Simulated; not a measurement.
# CuO2Ca2Br2, PBE: a self-consistent calculation at fixed positions

Program: an electronic-structure code (development build), plane waves with its own PAW datasets. The cell is strained, with displaced atoms. It was generated, and needn't be a real material.

## Input

Lengths are in Å, energies in eV and positions fractional. Keys for the starting density, mixing and convergence are left out.

```yaml
crystal:
  lattice:
    - [0.007472, 3.851862, -0.016591]
    - [3.963911, 0.007472, 0.000757]
    - [1.984006, 1.966625, -8.522838]
  atoms:
    - { symbol: Cu, position: [0.0116, 0.012233, 0.00152], spin: 1.0 }
    - { symbol: O, position: [0.499022, 0.987629, 0.003798] }
    - { symbol: O, position: [0.010737, 0.511549, 0.992678] }
    - { symbol: Ca, position: [0.410093, 0.4052, 0.184526] }
    - { symbol: Ca, position: [0.576738, 0.572604, 0.82643] }
    - { symbol: Br, position: [0.142401, 0.173642, 0.671111] }
    - { symbol: Br, position: [0.814401, 0.838997, 0.335597] }
kpoints:
  mp_grid: { grid: [5, 5, 2], shift: [0.0, 0.0, 0.5] }
magnetization:
  spin_polarized: true
scf:
  occupations: { method: fermi_dirac, width: 0.1356 }
hamiltonian:
  pseudopotentials: { kind: paw }
  xc: pbe
basis:
  ecutwfc: 420
```

## Result

- Free energy: -16968.3056 eV per cell, -2424.0437 eV per atom (its zero depends on the PAW datasets)
- Energy extrapolated to zero smearing: -16968.2797 eV per cell
- Valence electrons: 65
- k-points at the start of the run: 25
- Spin: collinear, with every site's spin moment under 0.01 μB

Electrons near each atom are the smooth valence density's integral over a sphere (radii in Å: Cu 1.40, O 0.95, Ca 1.40, Br 1.40). The spheres may overlap, only waves up to 11 Å⁻¹ are summed, and the values aren't ionic charges.

| Atom | Electrons |
|---|---|
| Cu 1 | 19.18 |
| O 2 | 5.69 |
| O 3 | 5.68 |
| Ca 4 | 8.47 |
| Ca 5 | 8.53 |
| Br 6 | 6.14 |
| Br 7 | 6.13 |

Long-wave Fourier components of the smooth valence density, as its integral over the cell times exp(-iG·r), in electrons:

| h k l | d, Å | Re | Im |
|---|---|---|---|
| 0 0 1 | 8.515 | 31.5 | -0.15 |
| 0 0 2 | 4.257 | 13.4 | 0.72 |
| 0 1 0 | 3.861 | 8.40 | -1.43 |
| 0 1 1 | 3.860 | 9.00 | -1.63 |
| 1 0 1 | 3.764 | 8.77 | -0.93 |
| 1 0 0 | 3.750 | 8.39 | -1.43 |
| 0 1 -1 | 3.251 | 9.13 | 0.30 |
| 0 1 2 | 3.249 | 9.99 | -0.86 |
| 1 0 2 | 3.200 | 10.1 | -1.74 |
| 1 0 -1 | 3.175 | 9.27 | -2.55 |
| 0 0 3 | 2.838 | 17.3 | 0.65 |
| 1 1 1 | 2.768 | 20.5 | -0.92 |
| 1 -1 0 | 2.757 | 20.5 | 0.89 |
| 1 1 2 | 2.637 | 6.72 | -2.20 |

This state isn't known to be the ground state.
